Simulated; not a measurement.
# TiAs6W, PBE: a self-consistent calculation at fixed positions

Program: an electronic-structure code (development build), plane waves with its own PAW datasets. The cell is a known structure type with other elements put in, at an estimated volume. It was generated, and needn't be a real material.

## Input

Lengths are in Å, energies in eV and positions fractional. Keys for the starting density, mixing and convergence are left out.

```yaml
crystal:
  lattice:
    - [0.0, 4.89549, 4.89549]
    - [4.89549, 0.0, 4.89549]
    - [4.89549, 4.89549, 0.0]
  atoms:
    - { symbol: Ti, position: [0.5, 0.5, 0.5] }
    - { symbol: As, position: [0.24318, 0.24318, 0.75682] }
    - { symbol: As, position: [0.75682, 0.75682, 0.24318] }
    - { symbol: As, position: [0.75682, 0.24318, 0.24318] }
    - { symbol: As, position: [0.24318, 0.75682, 0.75682] }
    - { symbol: As, position: [0.24318, 0.75682, 0.24318] }
    - { symbol: As, position: [0.75682, 0.24318, 0.75682] }
    - { symbol: W, position: [0.0, 0.0, 0.0] }
kpoints:
  mp_grid: { grid: [3, 3, 3], shift: [0.0, 0.0, 0.0] }
magnetization:
  spin_polarized: false
scf:
  occupations: { method: fermi_dirac, width: 0.0255 }
  lower_state_search: "off"
hamiltonian:
  pseudopotentials: { kind: paw }
  xc: pbe
basis:
  ecutwfc: 420
```

## Result

- Free energy: -42018.4919 eV per cell, -5252.3115 eV per atom (its zero depends on the PAW datasets)
- Energy extrapolated to zero smearing: -42018.4833 eV per cell
- Valence electrons: 116
- k-points at the start of the run: 4
- Spin: not polarised

Electrons near each atom are the smooth valence density's integral over a sphere (radii in Å: Ti 1.40, As 1.40, W 1.40). The spheres may overlap, only waves up to 11 Å⁻¹ are summed, and the values aren't ionic charges.

| Atom | Electrons |
|---|---|
| Ti 1 | 11.19 |
| As 2 | 13.94 |
| As 3 | 13.94 |
| As 4 | 13.94 |
| As 5 | 13.94 |
| As 6 | 13.94 |
| As 7 | 13.94 |
| W 8 | 13.05 |

Long-wave Fourier components of the smooth valence density, as its integral over the cell times exp(-iG·r), in electrons:

| h k l | d, Å | Re | Im |
|---|---|---|---|
| 0 0 1 | 5.653 | 4.62 | 0.00 |
| 0 1 0 | 5.653 | 4.62 | 0.00 |
| 1 0 0 | 5.653 | 4.62 | 0.00 |
| 1 1 1 | 5.653 | 4.62 | 0.00 |
| 0 1 1 | 4.896 | 45.8 | 0.00 |
| 1 0 1 | 4.896 | 45.8 | 0.00 |
| 1 1 0 | 4.896 | 45.8 | 0.00 |
| 0 1 -1 | 3.462 | -4.89 | 0.00 |
| 1 0 -1 | 3.462 | -4.89 | 0.00 |
| 1 1 2 | 3.462 | -4.89 | 0.00 |
| 1 -1 0 | 3.462 | -4.89 | 0.00 |
| 1 2 1 | 3.462 | -4.89 | 0.00 |
| 2 1 1 | 3.462 | -4.89 | 0.00 |
| 0 1 2 | 2.952 | -0.76 | 0.00 |

This state isn't known to be the ground state.
